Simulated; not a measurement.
# O, PBEsol: a self-consistent calculation at fixed positions

Program: an electronic-structure code (development build), plane waves with its own PAW datasets. The system is an isolated atom, molecule or cluster in a periodic box.

## Input

Lengths are in Å, energies in eV and positions fractional. Keys for the starting density, mixing and convergence are left out.

```yaml
crystal:
  lattice:
    - [11.111944, 0.0, 0.0]
    - [0.0, 9.632432, 0.0]
    - [0.0, 0.0, 11.239509]
  atoms:
    - { symbol: O, position: [0.176967, 0.852405, 0.101137] }
kpoints:
  mp_grid: { grid: [1, 1, 1], shift: [0.0, 0.0, 0.0] }
magnetization:
  spin_polarized: false
scf:
  occupations: { method: cold, width: 0.0217 }
  lower_state_search: "off"
hamiltonian:
  pseudopotentials: { kind: paw }
  xc: pbesol
basis:
  ecutwfc: 420
```

## Result

- Free energy: -553.0823 eV per cell, -553.0823 eV per atom (its zero depends on the PAW datasets)
- Energy extrapolated to zero smearing: -553.0770 eV per cell
- Valence electrons: 6
- k-points at the start of the run: 1
- Spin: not polarised

Electrons near each atom are the smooth valence density's integral over a sphere (radii in Å: O 0.95). The spheres may overlap, only waves up to 11 Å⁻¹ are summed, and the values aren't ionic charges.

| Atom | Electrons |
|---|---|
| O 1 | 5.00 |

Long-wave Fourier components of the smooth valence density, as its integral over the cell times exp(-iG·r), in electrons:

| h k l | d, Å | Re | Im |
|---|---|---|---|
| 0 0 1 | 11.239 | 4.69 | -3.46 |
| 1 0 0 | 11.112 | 2.58 | -5.23 |
| 0 1 0 | 9.632 | 3.46 | 4.62 |
| 1 0 1 | 7.902 | -1.00 | -5.58 |
| 1 0 -1 | 7.902 | 5.04 | -2.60 |
| 0 1 1 | 7.314 | 5.38 | 1.62 |
| 0 1 -1 | 7.314 | 0.04 | 5.62 |
| 1 1 0 | 7.278 | 5.52 | -1.03 |
| 1 -1 0 | 7.278 | -2.53 | -5.01 |
| 1 1 1 | 6.109 | 3.73 | -3.99 |
| 1 1 -1 | 6.109 | 4.92 | 2.38 |
| 1 -1 1 | 6.109 | -4.88 | -2.46 |
| 1 -1 -1 | 6.109 | 0.91 | -5.39 |
| 0 0 2 | 5.620 | 1.59 | -5.13 |

This state isn't known to be the ground state.
